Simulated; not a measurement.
# O7As2B2, PBE: a self-consistent calculation at fixed positions

Program: an electronic-structure code (development build), plane waves with its own PAW datasets. The cell is a crystal's, with a point defect. It was generated, and needn't be a real material.

## Input

Lengths are in Å, energies in eV and positions fractional. Keys for the starting density, mixing and convergence are left out.

```yaml
crystal:
  lattice:
    - [-2.288033, 6.892197, 3.425844]
    - [4.578601, -0.03679, 0.073997]
    - [2.214453, 2.250968, -3.382778]
  atoms:
    - { symbol: O, position: [0.697317, 0.294438, 0.442298] }
    - { symbol: O, position: [0.37215, 0.166194, 0.624877] }
    - { symbol: O, position: [0.853743, 0.132676, 0.132405] }
    - { symbol: O, position: [0.436585, 0.018267, 0.116749] }
    - { symbol: O, position: [0.93474, 0.96622, 0.67666] }
    - { symbol: O, position: [0.010854, 0.580104, 0.274716] }
    - { symbol: O, position: [0.513706, 0.579873, 0.81188] }
    - { symbol: As, position: [0.005987, 0.985691, 0.005816] }
    - { symbol: As, position: [0.508823, 0.024558, 0.475926] }
    - { symbol: B, position: [0.381044, 0.255467, 0.885463] }
    - { symbol: B, position: [0.881695, 0.284392, 0.370103] }
kpoints:
  mp_grid: { grid: [3, 5, 5], shift: [0.0, 0.0, 0.5] }
magnetization:
  spin_polarized: false
scf:
  occupations: { method: fermi_dirac }
hamiltonian:
  pseudopotentials: { kind: paw }
  xc: pbe
basis:
  ecutwfc: 420
```

## Result

- Free energy: -13993.4305 eV per cell, -1272.1300 eV per atom (its zero depends on the PAW datasets)
- Energy extrapolated to zero smearing: -13993.4303 eV per cell
- Valence electrons: 78
- k-points at the start of the run: 38
- Spin: not polarised

Electrons near each atom are the smooth valence density's integral over a sphere (radii in Å: O 0.95, As 1.40, B 1.15). The spheres may overlap, only waves up to 11 Å⁻¹ are summed, and the values aren't ionic charges.

| Atom | Electrons |
|---|---|
| O 1 | 5.92 |
| O 2 | 5.91 |
| O 3 | 5.81 |
| O 4 | 5.98 |
| O 5 | 5.87 |
| O 6 | 6.03 |
| O 7 | 5.73 |
| As 8 | 15.87 |
| As 9 | 16.09 |
| B 10 | 5.08 |
| B 11 | 4.71 |

Long-wave Fourier components of the smooth valence density, as its integral over the cell times exp(-iG·r), in electrons:

| h k l | d, Å | Re | Im |
|---|---|---|---|
| 1 0 0 | 7.642 | -2.16 | 6.31 |
| 0 0 1 | 4.073 | -1.84 | -3.32 |
| 1 -1 0 | 3.973 | -3.06 | -7.16 |
| 0 1 0 | 3.865 | 27.5 | -11.6 |
| 0 1 1 | 3.863 | 0.02 | 6.53 |
| 2 0 0 | 3.821 | 33.7 | 13.4 |
| 1 0 1 | 3.786 | 23.1 | -10.7 |
| 1 -1 -1 | 3.750 | 21.9 | -15.4 |
| 1 0 -1 | 3.429 | 13.0 | 2.78 |
| 2 -1 0 | 3.261 | 11.3 | 3.33 |
| 1 1 1 | 3.208 | 18.1 | 1.04 |
| 1 1 0 | 3.090 | 4.00 | 5.34 |
| 2 -1 -1 | 3.023 | -2.65 | 2.61 |
| 2 0 1 | 2.969 | 2.90 | 3.84 |

This state isn't known to be the ground state.
